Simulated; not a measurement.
# N6FeC6Ag3, r2SCAN: a self-consistent calculation at fixed positions

Program: an electronic-structure code (development build), plane waves with its own PAW datasets. The cell is strained, with displaced atoms. It was generated, and needn't be a real material.

## Input

Lengths are in Å, energies in eV and positions fractional. Keys for the starting density, mixing and convergence are left out.

```yaml
crystal:
  lattice:
    - [6.719377, 0.000305, 0.020021]
    - [-3.359424, 5.597425, -0.12864]
    - [0.022413, -0.153345, 7.491673]
  atoms:
    - { symbol: "N", position: [0.340237, 0.999328, 0.269701] }
    - { symbol: "N", position: [0.998874, 0.340796, 0.276299] }
    - { symbol: "N", position: [0.654838, 0.661255, 0.264848] }
    - { symbol: "N", position: [0.006128, 0.654063, 0.732205] }
    - { symbol: "N", position: [0.655412, 0.99284, 0.729076] }
    - { symbol: "N", position: [0.340215, 0.340208, 0.72815] }
    - { symbol: Fe, position: [0.99867, 0.002649, 0.997519] }
    - { symbol: C, position: [0.218308, 0.998746, 0.163964] }
    - { symbol: C, position: [0.002922, 0.220503, 0.155364] }
    - { symbol: C, position: [0.772415, 0.770978, 0.158774] }
    - { symbol: C, position: [0.000409, 0.779307, 0.83912] }
    - { symbol: C, position: [0.785757, 0.006914, 0.839601] }
    - { symbol: C, position: [0.230818, 0.220938, 0.83636] }
    - { symbol: Ag, position: [0.497028, 0.994471, 0.503179] }
    - { symbol: Ag, position: [0.003515, 0.505783, 0.502367] }
    - { symbol: Ag, position: [0.488937, 0.49645, 0.495011] }
kpoints:
  mp_grid: { grid: [3, 3, 3], shift: [0.5, 0.5, 0.0] }
magnetization:
  spin_polarized: false
scf:
  occupations: { method: fermi_dirac, width: 0.072 }
  lower_state_search: "off"
hamiltonian:
  pseudopotentials: { kind: paw }
  xc: r2scan
basis:
  ecutwfc: 500
```

## Result

- Free energy: -31109.0498 eV per cell, -1944.3156 eV per atom (its zero depends on the PAW datasets)
- Energy extrapolated to zero smearing: -31108.9639 eV per cell
- Valence electrons: 127
- k-points at the start of the run: 14
- Spin: not polarised

Electrons near each atom are the smooth valence density's integral over a sphere (radii in Å: N 1.02, Fe 1.40, C 1.06, Ag 1.40). The spheres may overlap, only waves up to 11 Å⁻¹ are summed, and the values aren't ionic charges.

| Atom | Electrons |
|---|---|
| N 1 | 5.43 |
| N 2 | 5.37 |
| N 3 | 5.52 |
| N 4 | 5.50 |
| N 5 | 5.36 |
| N 6 | 5.49 |
| Fe 7 | 17.49 |
| C 8 | 4.68 |
| C 9 | 4.61 |
| C 10 | 4.84 |
| C 11 | 4.77 |
| C 12 | 4.59 |
| C 13 | 4.78 |
| Ag 14 | 18.14 |
| Ag 15 | 18.32 |
| Ag 16 | 18.10 |

Long-wave Fourier components of the smooth valence density, as the integral over the cell of the density times exp(-iG·r), in electrons:

| h k l | d, Å | Re | Im |
|---|---|---|---|
| 0 0 1 | 7.487 | -29.6 | 0.39 |
| 1 0 0 | 5.761 | 5.84 | -2.10 |
| 1 -1 0 | 5.760 | 6.01 | 1.34 |
| 0 1 0 | 5.594 | 5.86 | 0.66 |
| 1 -1 1 | 4.625 | 34.1 | -1.70 |
| 1 0 -1 | 4.602 | 33.5 | 1.33 |
| 0 1 -1 | 4.574 | 33.5 | -1.43 |
| 1 0 1 | 4.530 | 33.7 | 2.82 |
| 1 -1 -1 | 4.508 | 33.8 | 0.36 |
| 0 1 1 | 4.394 | 33.4 | 0.00 |
| 0 0 2 | 3.743 | 26.2 | 0.20 |
| 2 -1 0 | 3.360 | -15.8 | -0.99 |
| 1 1 0 | 3.261 | -14.8 | 0.88 |
| 1 -2 0 | 3.260 | -14.1 | 1.69 |

This state isn't known to be the ground state. Spin polarisation was switched off, and a magnetic state may lie much lower.
